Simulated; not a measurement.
# Na2MgC2O6, r2SCAN: a self-consistent calculation at fixed positions

Program: an electronic-structure code (development build), plane waves with its own PAW datasets. The cell is strained, with displaced atoms. It was generated, and needn't be a real material.

## Input

Lengths are in Å, energies in eV and positions fractional. Keys for the starting density, mixing and convergence are left out.

```yaml
crystal:
  lattice:
    - [5.028006, -0.103367, -0.020346]
    - [-2.603522, 4.304657, 0.029206]
    - [-2.566356, 1.493658, 5.414003]
  atoms:
    - { symbol: Na, position: [0.19912, 0.810169, 0.600564] }
    - { symbol: Na, position: [0.805927, 0.184041, 0.41313] }
    - { symbol: Mg, position: [0.978618, 0.975119, 8.9e-05] }
    - { symbol: C, position: [0.386823, 0.588609, 0.219241] }
    - { symbol: C, position: [0.602258, 0.4118, 0.762749] }
    - { symbol: O, position: [0.707399, 0.678828, 0.24697] }
    - { symbol: O, position: [0.342209, 0.804038, 0.247059] }
    - { symbol: O, position: [0.218021, 0.282486, 0.230025] }
    - { symbol: O, position: [0.302067, 0.31542, 0.772061] }
    - { symbol: O, position: [0.719038, 0.21258, 0.783658] }
    - { symbol: O, position: [0.75989, 0.677284, 0.777571] }
kpoints:
  mp_grid: { grid: [5, 5, 4], shift: [0.5, 0.5, 0.0] }
magnetization:
  spin_polarized: false
scf:
  occupations: { method: fermi_dirac }
  lower_state_search: "off"
hamiltonian:
  pseudopotentials: { kind: paw }
  xc: r2scan
basis:
  ecutwfc: 500
```

## Result

- Free energy: -8823.2528 eV per cell, -802.1139 eV per atom (its zero depends on the PAW datasets)
- Energy extrapolated to zero smearing: -8823.2528 eV per cell
- Valence electrons: 72
- k-points at the start of the run: 51
- Spin: not polarised

Electrons near each atom are the smooth valence density's integral over a sphere (radii in Å: Na 1.40, Mg 1.40, C 1.06, O 0.95). The spheres may overlap, only waves up to 11 Å⁻¹ are summed, and the values aren't ionic charges.

| Atom | Electrons |
|---|---|
| Na 1 | 8.29 |
| Na 2 | 8.34 |
| Mg 3 | 9.75 |
| C 4 | 5.55 |
| C 5 | 6.16 |
| O 6 | 5.92 |
| O 7 | 5.97 |
| O 8 | 6.00 |
| O 9 | 5.95 |
| O 10 | 5.95 |
| O 11 | 6.25 |

Long-wave Fourier components of the smooth valence density, as the integral over the cell of the density times exp(-iG·r), in electrons:

| h k l | d, Å | Re | Im |
|---|---|---|---|
| 0 0 1 | 5.397 | 0.10 | 0.39 |
| 1 -1 -1 | 4.264 | 3.77 | 0.23 |
| 1 0 0 | 4.107 | 3.17 | 1.84 |
| 0 1 0 | 4.102 | 4.43 | 0.61 |
| 1 -1 0 | 3.852 | 7.85 | 0.70 |
| 0 1 1 | 3.777 | 6.48 | -1.28 |
| 1 0 -1 | 3.766 | 7.53 | 0.47 |
| 1 -1 -2 | 2.998 | 0.20 | 0.19 |
| 1 0 1 | 2.927 | -0.94 | 1.81 |
| 0 1 -1 | 2.918 | -1.64 | 1.56 |
| 0 0 2 | 2.699 | -16.1 | 2.15 |
| 1 -1 1 | 2.595 | 26.3 | -1.12 |
| 0 1 2 | 2.587 | 26.4 | 0.14 |
| 1 0 -2 | 2.579 | 29.1 | 1.75 |

This state isn't known to be the ground state.
